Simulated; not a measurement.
# Pd2F4, PBE +U: a self-consistent calculation at fixed positions

Program: an electronic-structure code (development build), plane waves with its own PAW datasets. The cell is strained, with displaced atoms. It was generated, and needn't be a real material.

## Input

Lengths are in Å, energies in eV and positions fractional. Keys for the starting density, mixing and convergence are left out.

```yaml
crystal:
  lattice:
    - [4.889081, 0.000158, -0.003722]
    - [0.000158, 4.919082, 0.008299]
    - [-0.002541, 0.005666, 3.345213]
  atoms:
    - { symbol: Pd, position: [0.005356, 0.985989, 0.980091], spin: 1.0 }
    - { symbol: Pd, position: [0.511814, 0.490223, 0.505579], spin: -1.0 }
    - { symbol: F, position: [0.340241, 0.299321, 0.001735], spin: 0.0 }
    - { symbol: F, position: [0.226256, 0.759203, 0.477506], spin: 0.0 }
    - { symbol: F, position: [0.682892, 0.723507, 0.018063], spin: 0.0 }
    - { symbol: F, position: [0.834215, 0.20859, 0.49945], spin: 0.0 }
kpoints:
  mp_grid: { grid: [4, 4, 5], shift: [0.0, 0.5, 0.0] }
magnetization:
  spin_polarized: true
scf:
  occupations: { method: gaussian, width: 0.0625 }
hamiltonian:
  pseudopotentials: { kind: paw }
  xc: pbe
  hubbard:
    projectors: all-electron-ortho-atomic
    sites: [{ species: Pd, l: d, u_eff: 3.1 }, { species: F, l: p, u_eff: 0.0 }]
    v: [{ species: [Pd, F], l: [d, p], v: 0.51, r_cut: 2.31 }]
basis:
  ecutwfc: 420
```

## Result

- Free energy: -17172.7856 eV per cell, -2862.1309 eV per atom (its zero depends on the PAW datasets)
- Energy extrapolated to zero smearing: -17172.7856 eV per cell
- Valence electrons: 64
- k-points at the start of the run: 40
- Spin: collinear
- Total spin moment of the cell: about 0.0 μB

Electrons near each atom are the smooth valence density's integral over a sphere (radii in Å: Pd 1.40, F 0.96). The spheres may overlap, only waves up to 11 Å⁻¹ are summed, and the values aren't ionic charges. The spin moments are the program's own, from other spheres that don't overlap.

| Atom | Electrons | Spin moment, μB |
|---|---|---|
| Pd 1 | 16.94 | 1.22 |
| Pd 2 | 17.27 | -1.16 |
| F 3 | 6.70 | -0.10 |
| F 4 | 6.72 | 0.04 |
| F 5 | 6.71 | -0.04 |
| F 6 | 6.70 | 0.10 |

Long-wave Fourier components of the smooth valence density, as the integral over the cell of the density times exp(-iG·r), in electrons:

| h k l | d, Å | Re | Im |
|---|---|---|---|
| 0 1 0 | 4.919 | -1.03 | 0.82 |
| 1 0 0 | 4.889 | -1.85 | 0.23 |
| 1 1 0 | 3.468 | 28.1 | 0.76 |
| 1 -1 0 | 3.467 | 26.5 | -0.33 |
| 0 0 1 | 3.345 | -0.07 | 0.44 |
| 0 1 1 | 2.771 | 18.5 | 2.67 |
| 1 0 -1 | 2.763 | 13.3 | -1.36 |
| 0 1 -1 | 2.762 | 16.2 | 0.60 |
| 1 0 1 | 2.759 | 12.9 | 0.88 |
| 0 2 0 | 2.459 | 1.77 | 2.27 |
| 2 0 0 | 2.445 | 7.00 | 1.44 |
| 1 -1 -1 | 2.412 | 16.8 | -3.88 |
| 1 1 1 | 2.409 | -16.5 | 3.82 |
| 1 1 -1 | 2.406 | -15.9 | 1.17 |

This state isn't known to be the ground state.
